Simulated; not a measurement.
# PdI2Cs2Br5, a composed functional: a self-consistent calculation at fixed positions

Program: an electronic-structure code (development build), plane waves with its own PAW datasets. The cell is a crystal's, with a point defect. It was generated, and needn't be a real material.

## Input

Lengths are in Å, energies in eV and positions fractional. Keys for the starting density, mixing and convergence are left out.

```yaml
crystal:
  lattice:
    - [-4.556776, 4.41403, 4.724486]
    - [4.511524, -4.440925, 4.707332]
    - [4.527177, 4.411326, -4.749617]
  atoms:
    - { symbol: Pd, position: [0.979959, 0.006573, 0.997585] }
    - { symbol: I, position: [0.324361, 0.299484, 0.95513] }
    - { symbol: I, position: [0.632442, 0.640079, 0.963413] }
    - { symbol: Cs, position: [0.743152, 0.248396, 0.495144] }
    - { symbol: Cs, position: [0.279637, 0.749225, 0.530983] }
    - { symbol: Br, position: [0.229036, 0.207837, 0.42553] }
    - { symbol: Br, position: [0.170894, 0.812478, 0.98402] }
    - { symbol: Br, position: [0.787836, 0.811829, 0.614607] }
    - { symbol: Br, position: [0.801047, 0.196969, 0.031314] }
    - { symbol: Br, position: [0.523147, 0.658664, 0.266339] }
kpoints:
  mp_grid: { grid: [3, 3, 3], shift: [0.0, 0.0, 0.0] }
magnetization:
  spin_polarized: false
scf:
  occupations: { method: fermi_dirac, width: 0.1483 }
  lower_state_search: "off"
hamiltonian:
  pseudopotentials: { kind: paw }
  xc: { exchange: r2scan, correlation: pbe }
basis:
  ecutwfc: 500
```

## Result

- Free energy: -47379.6964 eV per cell, -4737.9696 eV per atom (its zero depends on the PAW datasets)
- Energy extrapolated to zero smearing: -47379.5828 eV per cell
- Valence electrons: 105
- k-points at the start of the run: 14
- Spin: not polarised

Electrons near each atom are the smooth valence density's integral over a sphere (radii in Å: Pd 1.40, I 1.40, Cs 1.40, Br 1.40). The spheres may overlap, only waves up to 11 Å⁻¹ are summed, and the values aren't ionic charges.

| Atom | Electrons |
|---|---|
| Pd 1 | 17.28 |
| I 2 | 15.07 |
| I 3 | 15.08 |
| Cs 4 | 6.68 |
| Cs 5 | 6.69 |
| Br 6 | 6.07 |
| Br 7 | 6.15 |
| Br 8 | 6.29 |
| Br 9 | 6.20 |
| Br 10 | 6.34 |

Long-wave Fourier components of the smooth valence density, as its integral over the cell times exp(-iG·r), in electrons:

| h k l | d, Å | Re | Im |
|---|---|---|---|
| 1 0 -1 | 6.557 | 6.14 | -0.77 |
| 0 1 0 | 6.495 | 6.90 | 1.04 |
| 0 1 -1 | 6.463 | 7.05 | -2.77 |
| 1 0 0 | 6.426 | -1.16 | 0.88 |
| 1 -1 0 | 6.335 | 39.1 | 5.52 |
| 0 0 1 | 6.293 | 33.1 | 3.81 |
| 1 1 -1 | 4.716 | 16.0 | 3.48 |
| 1 -1 -1 | 4.519 | 31.1 | -5.25 |
| 1 -1 1 | 4.413 | 38.4 | 3.41 |
| 1 1 -2 | 3.793 | 11.6 | 6.74 |
| 2 0 -1 | 3.787 | 16.0 | 4.92 |
| 0 2 -1 | 3.778 | 16.1 | -3.20 |
| 1 1 0 | 3.755 | 14.3 | -5.25 |
| 2 -1 -1 | 3.716 | -3.43 | 2.54 |

This state isn't known to be the ground state.
